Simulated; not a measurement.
# ScAg, r2SCAN: a self-consistent calculation at fixed positions

Program: an electronic-structure code (development build), plane waves with its own PAW datasets. The cell is a crystal's, with a point defect. It was generated, and needn't be a real material.

## Input

Lengths are in Å, energies in eV and positions fractional. Keys for the starting density, mixing and convergence are left out.

```yaml
crystal:
  lattice:
    - [3.553038, 0.017997, -0.004033]
    - [0.017997, 3.605536, 0.034514]
    - [-0.004033, 0.034514, 3.555423]
  atoms:
    - { symbol: Sc, position: [0.489096, 0.501619, 0.531064] }
    - { symbol: Ag, position: [0.108475, 0.00327, 0.988125] }
kpoints:
  mp_grid: { grid: [5, 5, 5], shift: [0.0, 0.5, 0.5] }
magnetization:
  spin_polarized: false
scf:
  occupations: { method: fermi_dirac }
  lower_state_search: "off"
hamiltonian:
  pseudopotentials: { kind: paw }
  xc: r2scan
basis:
  ecutwfc: 500
```

## Result

- Free energy: -9744.7292 eV per cell, -4872.3646 eV per atom (its zero depends on the PAW datasets)
- Energy extrapolated to zero smearing: -9744.6964 eV per cell
- Valence electrons: 30
- k-points at the start of the run: 63
- Spin: not polarised

Electrons near each atom are the smooth valence density's integral over a sphere (radii in Å: Sc 1.40, Ag 1.40). The spheres may overlap, only waves up to 11 Å⁻¹ are summed, and the values aren't ionic charges.

| Atom | Electrons |
|---|---|
| Sc 1 | 9.32 |
| Ag 2 | 18.12 |

Long-wave Fourier components of the smooth valence density, as the integral over the cell of the density times exp(-iG·r), in electrons:

| h k l | d, Å | Re | Im |
|---|---|---|---|
| 0 1 0 | 3.605 | 7.06 | -0.22 |
| 0 0 1 | 3.555 | 7.12 | 2.45 |
| 1 0 0 | 3.553 | 3.86 | -9.42 |
| 0 1 1 | 2.556 | 16.3 | -0.49 |
| 1 1 0 | 2.543 | 13.7 | -6.77 |
| 1 -1 0 | 2.518 | 13.8 | -6.25 |
| 1 0 -1 | 2.516 | 13.0 | -6.06 |
| 1 0 1 | 2.510 | 14.1 | -6.84 |
| 0 1 -1 | 2.507 | 15.9 | -0.06 |
| 1 1 1 | 2.080 | 2.74 | -4.53 |
| 1 -1 -1 | 2.070 | 2.24 | -6.98 |
| 1 1 -1 | 2.057 | 1.96 | -7.09 |
| 1 -1 1 | 2.040 | 2.87 | -4.21 |
| 0 2 0 | 1.802 | 10.6 | -0.36 |

This state isn't known to be the ground state.
